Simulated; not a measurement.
# Mg2Li2P2, a composed functional: a self-consistent calculation at fixed positions

Program: an electronic-structure code (development build), plane waves with its own PAW datasets. The cell is a known structure type with other elements put in, at an estimated volume. It was generated, and needn't be a real material.

## Input

Lengths are in Å, energies in eV and positions fractional. Keys for the starting density, mixing and convergence are left out.

```yaml
crystal:
  lattice:
    - [3.814242, 0.0, 0.0]
    - [0.0, 3.814242, 0.0]
    - [0.0, 0.0, 6.360937]
  atoms:
    - { symbol: Mg, position: [0.0, 0.0, 0.0] }
    - { symbol: Mg, position: [0.5, 0.5, 0.0] }
    - { symbol: Li, position: [0.5, 0.0, 0.659] }
    - { symbol: Li, position: [0.0, 0.5, 0.341] }
    - { symbol: P, position: [0.5, 0.0, 0.219] }
    - { symbol: P, position: [0.0, 0.5, 0.781] }
kpoints:
  mp_grid: { grid: [3, 3, 2], shift: [0, 0, 0] }
magnetization:
  spin_polarized: false
scf:
  occupations: { method: fermi_dirac }
hamiltonian:
  pseudopotentials: { kind: paw }
  xc:
    exchange: pbe
    correlation: pbe
    exx: { coeff: 0.187, omega: 0.201 }
basis:
  ecutwfc: 420
```

## Result

The hybrid ran on the mesh above. Its free energy and density were then corrected to a 5×5×3 mesh, by adding the change that a PBE run showed between the two meshes.

- Free energy: -5772.1936 eV per cell, -962.0323 eV per atom (its zero depends on the PAW datasets)
- Valence electrons: 36
- k-points at the start of the run: 6
- Spin: not polarised

Electrons near each atom are the smooth valence density's integral over a sphere (radii in Å: Mg 1.40, Li 1.40, P 1.39). The spheres may overlap, only waves up to 11 Å⁻¹ are summed, and the values aren't ionic charges.

| Atom | Electrons |
|---|---|
| Mg 1 | 9.76 |
| Mg 2 | 9.76 |
| Li 3 | 2.60 |
| Li 4 | 2.60 |
| P 5 | 4.81 |
| P 6 | 4.81 |

Long-wave Fourier components of the smooth valence density, as the integral over the cell of the density times exp(-iG·r), in electrons:

| h k l | d, Å | Re | Im |
|---|---|---|---|
| 0 0 1 | 6.361 | 16.9 | 0.00 |
| 0 1 1 | 3.271 | 0.00 | -1.21 |
| 0 1 -1 | 3.271 | 0.00 | 1.21 |
| 1 0 1 | 3.271 | 0.00 | 1.21 |
| 1 0 -1 | 3.271 | 0.00 | -1.21 |
| 0 0 2 | 3.180 | 9.15 | 0.00 |
| 1 1 0 | 2.697 | 7.30 | 0.00 |
| 1 -1 0 | 2.697 | 7.30 | 0.00 |
| 1 1 1 | 2.483 | 14.3 | 0.00 |
| 1 1 -1 | 2.483 | 14.3 | 0.00 |
| 1 -1 1 | 2.483 | 14.3 | 0.00 |
| 1 -1 -1 | 2.483 | 14.3 | 0.00 |
| 0 1 2 | 2.443 | 0.00 | -3.95 |
| 0 1 -2 | 2.443 | 0.00 | 3.95 |

This state isn't known to be the ground state.
